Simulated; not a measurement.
# BrClCu3S3, RPBE: a self-consistent calculation at fixed positions

Program: an electronic-structure code (development build), plane waves with its own PAW datasets. The cell is a known structure type with other elements put in, then strained and with its atoms displaced. It was generated, and needn't be a real material.

## Input

Lengths are in Å, energies in eV and positions fractional. Keys for the starting density, mixing and convergence are left out.

```yaml
crystal:
  lattice:
    - [3.525734, 2.187226, 3.441601]
    - [-3.59357, 2.185177, 3.514858]
    - [-0.035691, -4.282253, 3.422985]
  atoms:
    - { symbol: Br, position: [0.24963, 0.250782, 0.24281] }
    - { symbol: Cl, position: [0.567186, 0.578888, 0.580275] }
    - { symbol: Cu, position: [0.732312, 0.200535, 0.794621] }
    - { symbol: Cu, position: [0.770325, 0.763575, 0.192396] }
    - { symbol: Cu, position: [0.23041, 0.767829, 0.771508] }
    - { symbol: S, position: [0.96382, 0.480822, 0.958722] }
    - { symbol: S, position: [0.000888, 0.956504, 0.46495] }
    - { symbol: S, position: [0.449389, 0.976838, 0.966277] }
kpoints:
  mp_grid: { grid: [4, 4, 4], shift: [0.5, 0.0, 0.5] }
magnetization:
  spin_polarized: false
scf:
  occupations: { method: fermi_dirac, width: 0.082 }
  lower_state_search: "off"
hamiltonian:
  pseudopotentials: { kind: paw }
  xc: rpbe
basis:
  ecutwfc: 420
```

## Result

- Free energy: -26479.0138 eV per cell, -3309.8767 eV per atom (its zero depends on the PAW datasets)
- Energy extrapolated to zero smearing: -26478.9700 eV per cell
- Valence electrons: 89
- k-points at the start of the run: 32
- Spin: not polarised

Electrons near each atom are the smooth valence density's integral over a sphere (radii in Å: Br 1.40, Cl 1.28, Cu 1.40, S 1.32). The spheres may overlap, only waves up to 11 Å⁻¹ are summed, and the values aren't ionic charges.

| Atom | Electrons |
|---|---|
| Br 1 | 6.10 |
| Cl 2 | 6.31 |
| Cu 3 | 18.56 |
| Cu 4 | 18.61 |
| Cu 5 | 18.91 |
| S 6 | 5.35 |
| S 7 | 5.31 |
| S 8 | 5.51 |

Long-wave Fourier components of the smooth valence density, as its integral over the cell times exp(-iG·r), in electrons:

| h k l | d, Å | Re | Im |
|---|---|---|---|
| 0 0 1 | 5.447 | 13.0 | 16.3 |
| 0 1 0 | 5.407 | 8.14 | 16.8 |
| 1 0 0 | 5.324 | 2.03 | 13.9 |
| 1 1 0 | 4.082 | 10.7 | 4.52 |
| 0 1 1 | 4.008 | 11.3 | 2.89 |
| 1 0 1 | 3.938 | 11.2 | 1.44 |
| 1 0 -1 | 3.689 | -9.79 | 9.94 |
| 0 1 -1 | 3.687 | -6.86 | -1.71 |
| 1 -1 0 | 3.559 | -10.4 | -2.69 |
| 1 1 1 | 3.459 | -11.3 | 47.9 |
| 1 1 -1 | 3.103 | -7.96 | -40.6 |
| 1 -1 -1 | 2.995 | -10.9 | 43.9 |
| 1 -1 1 | 2.964 | -10.9 | -43.9 |
| 0 0 2 | 2.723 | -30.4 | 1.96 |

This state isn't known to be the ground state.
